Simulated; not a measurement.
# U10Ge6, a composed functional: a self-consistent calculation at fixed positions

Program: an electronic-structure code (development build), plane waves with its own PAW datasets. The cell matches entry 1538684 of the Crystallography Open Database, at 1.000 times its volume per atom.

## Input

Lengths are in Å, energies in eV and positions fractional. Keys for the starting density, mixing and convergence are left out.

```yaml
crystal:
  lattice:
    - [8.577, 0.0, 0.0]
    - [-4.2885, 7.4279, 0.0]
    - [0.0, 0.0, 5.79]
  atoms:
    - { symbol: U, position: [0.24, 0.0, 0.25] }
    - { symbol: U, position: [0.24, 0.24, 0.75] }
    - { symbol: U, position: [0.0, 0.24, 0.25] }
    - { symbol: U, position: [0.76, 0.0, 0.75] }
    - { symbol: U, position: [0.76, 0.76, 0.25] }
    - { symbol: U, position: [0.0, 0.76, 0.75] }
    - { symbol: U, position: [0.3333, 0.6667, 0.0] }
    - { symbol: U, position: [0.6666, 0.3333, 0.5] }
    - { symbol: U, position: [0.6667, 0.3333, 0.0] }
    - { symbol: U, position: [0.3334, 0.6667, 0.5] }
    - { symbol: Ge, position: [0.62, 0.0, 0.25] }
    - { symbol: Ge, position: [0.62, 0.62, 0.75] }
    - { symbol: Ge, position: [0.0, 0.62, 0.25] }
    - { symbol: Ge, position: [0.38, 0.0, 0.75] }
    - { symbol: Ge, position: [0.38, 0.38, 0.25] }
    - { symbol: Ge, position: [0.0, 0.38, 0.75] }
kpoints:
  mp_grid: { grid: [3, 3, 3], shift: [0.0, 0.0, 0.0] }
magnetization:
  spin_polarized: false
scf:
  occupations: { method: cold, width: 0.0173 }
  lower_state_search: "off"
hamiltonian:
  pseudopotentials: { kind: paw }
  xc: { exchange: { rpbe: 0.89, slater: 0.11 }, correlation: lyp }
basis:
  ecutwfc: 420
```

## Result

- Free energy: -166060.9289 eV per cell, -10378.8081 eV per atom (its zero depends on the PAW datasets)
- Energy extrapolated to zero smearing: -166060.9298 eV per cell
- Valence electrons: 224
- k-points at the start of the run: 10
- Spin: not polarised

Electrons near each atom are the smooth valence density's integral over a sphere (radii in Å: U 1.40, Ge 1.40). The spheres may overlap, only waves up to 11 Å⁻¹ are summed, and the values aren't ionic charges.

| Atom | Electrons |
|---|---|
| U 1 | 10.95 |
| U 2 | 10.95 |
| U 3 | 10.95 |
| U 4 | 10.95 |
| U 5 | 10.95 |
| U 6 | 10.95 |
| U 7 | 11.12 |
| U 8 | 11.12 |
| U 9 | 11.12 |
| U 10 | 11.12 |
| Ge 11 | 13.18 |
| Ge 12 | 13.18 |
| Ge 13 | 13.18 |
| Ge 14 | 13.18 |
| Ge 15 | 13.18 |
| Ge 16 | 13.18 |

Long-wave Fourier components of the smooth valence density, as the integral over the cell of the density times exp(-iG·r), in electrons:

| h k l | d, Å | Re | Im |
|---|---|---|---|
| 0 1 0 | 7.428 | -9.03 | 0.00 |
| 1 0 0 | 7.428 | -9.04 | 0.00 |
| 1 -1 0 | 7.428 | -9.04 | 0.00 |
| 1 1 0 | 4.288 | -12.3 | 0.00 |
| 1 -2 0 | 4.288 | -12.3 | 0.00 |
| 2 -1 0 | 4.288 | -12.3 | 0.00 |
| 0 2 0 | 3.714 | -5.23 | 0.00 |
| 2 0 0 | 3.714 | -5.21 | 0.00 |
| 2 -2 0 | 3.714 | -5.21 | 0.00 |
| 1 1 1 | 3.446 | 24.7 | 0.00 |
| 1 1 -1 | 3.446 | -24.7 | 0.00 |
| 1 -2 1 | 3.446 | 24.7 | 0.00 |
| 1 -2 -1 | 3.446 | -24.7 | 0.00 |
| 2 -1 1 | 3.446 | -24.7 | 0.00 |

This state isn't known to be the ground state.
